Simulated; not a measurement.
# Au2Cl6Cs2, Hartree-Fock: a self-consistent calculation at fixed positions

Program: an electronic-structure code (development build), plane waves with its own PAW datasets. The cell matches entry 2310081 of the Crystallography Open Database, at 1.031 times its volume per atom.

## Input

Lengths are in Å, energies in eV and positions fractional. Keys for the starting density, mixing and convergence are left out.

```yaml
crystal:
  lattice:
    - [0.0, 7.40523, 0.0]
    - [7.40523, 0.0, 0.0]
    - [3.702615, 3.702615, -5.384703]
  atoms:
    - { symbol: Au, position: [0.5, 0.5, 0.0] }
    - { symbol: Cl, position: [0.225, 0.225, 0.55] }
    - { symbol: Cl, position: [0.775, 0.775, 0.45] }
    - { symbol: Cs, position: [0.75, 0.25, 0.5] }
    - { symbol: Cs, position: [0.25, 0.75, 0.5] }
    - { symbol: Cl, position: [0.273, 0.273, 0.0] }
    - { symbol: Cl, position: [0.273, 0.727, 0.0] }
    - { symbol: Cl, position: [0.727, 0.727, 0.0] }
    - { symbol: Cl, position: [0.727, 0.273, 0.0] }
    - { symbol: Au, position: [0.0, 0.0, 0.0] }
kpoints:
  mp_grid: { grid: [2, 2, 2], shift: [0, 0, 0] }
magnetization:
  spin_polarized: false
scf:
  occupations: { method: gaussian, width: 0.1568 }
hamiltonian:
  pseudopotentials: { kind: paw }
  xc: hf
basis:
  ecutwfc: 420
```

## Result

The hybrid ran on the mesh above. Its free energy and density were then corrected to a 3×3×4 mesh, by adding the change that a PBE run showed between the two meshes.

- Free energy: -43648.0275 eV per cell, -4364.8027 eV per atom (its zero depends on the PAW datasets)
- Valence electrons: 98
- k-points at the start of the run: 4
- Spin: not polarised

Electrons near each atom are the smooth valence density's integral over a sphere (radii in Å: Au 1.40, Cl 1.28, Cs 1.40). The spheres may overlap, only waves up to 11 Å⁻¹ are summed, and the values aren't ionic charges.

| Atom | Electrons |
|---|---|
| Au 1 | 17.71 |
| Cl 2 | 6.30 |
| Cl 3 | 6.30 |
| Cs 4 | 6.66 |
| Cs 5 | 6.66 |
| Cl 6 | 6.26 |
| Cl 7 | 6.26 |
| Cl 8 | 6.26 |
| Cl 9 | 6.26 |
| Au 10 | 17.77 |

Long-wave Fourier components of the smooth valence density, as its integral over the cell times exp(-iG·r), in electrons:

| h k l | d, Å | Re | Im |
|---|---|---|---|
| 0 1 0 | 6.102 | -1.38 | 0.00 |
| 0 1 1 | 6.102 | -1.38 | 0.00 |
| 1 0 0 | 6.102 | -1.38 | 0.00 |
| 1 0 1 | 6.102 | -1.38 | 0.00 |
| 0 0 1 | 5.385 | 31.6 | 0.00 |
| 1 1 1 | 5.236 | 31.6 | 0.00 |
| 1 -1 0 | 5.236 | 31.6 | 0.00 |
| 1 1 0 | 3.754 | 27.5 | 0.00 |
| 1 1 2 | 3.754 | 27.5 | 0.00 |
| 1 -1 1 | 3.754 | 27.5 | 0.00 |
| 1 -1 -1 | 3.754 | 27.5 | 0.00 |
| 0 2 1 | 3.703 | 27.4 | 0.00 |
| 2 0 1 | 3.703 | 27.4 | 0.00 |
| 0 1 2 | 3.230 | -5.54 | 0.00 |

This state isn't known to be the ground state.
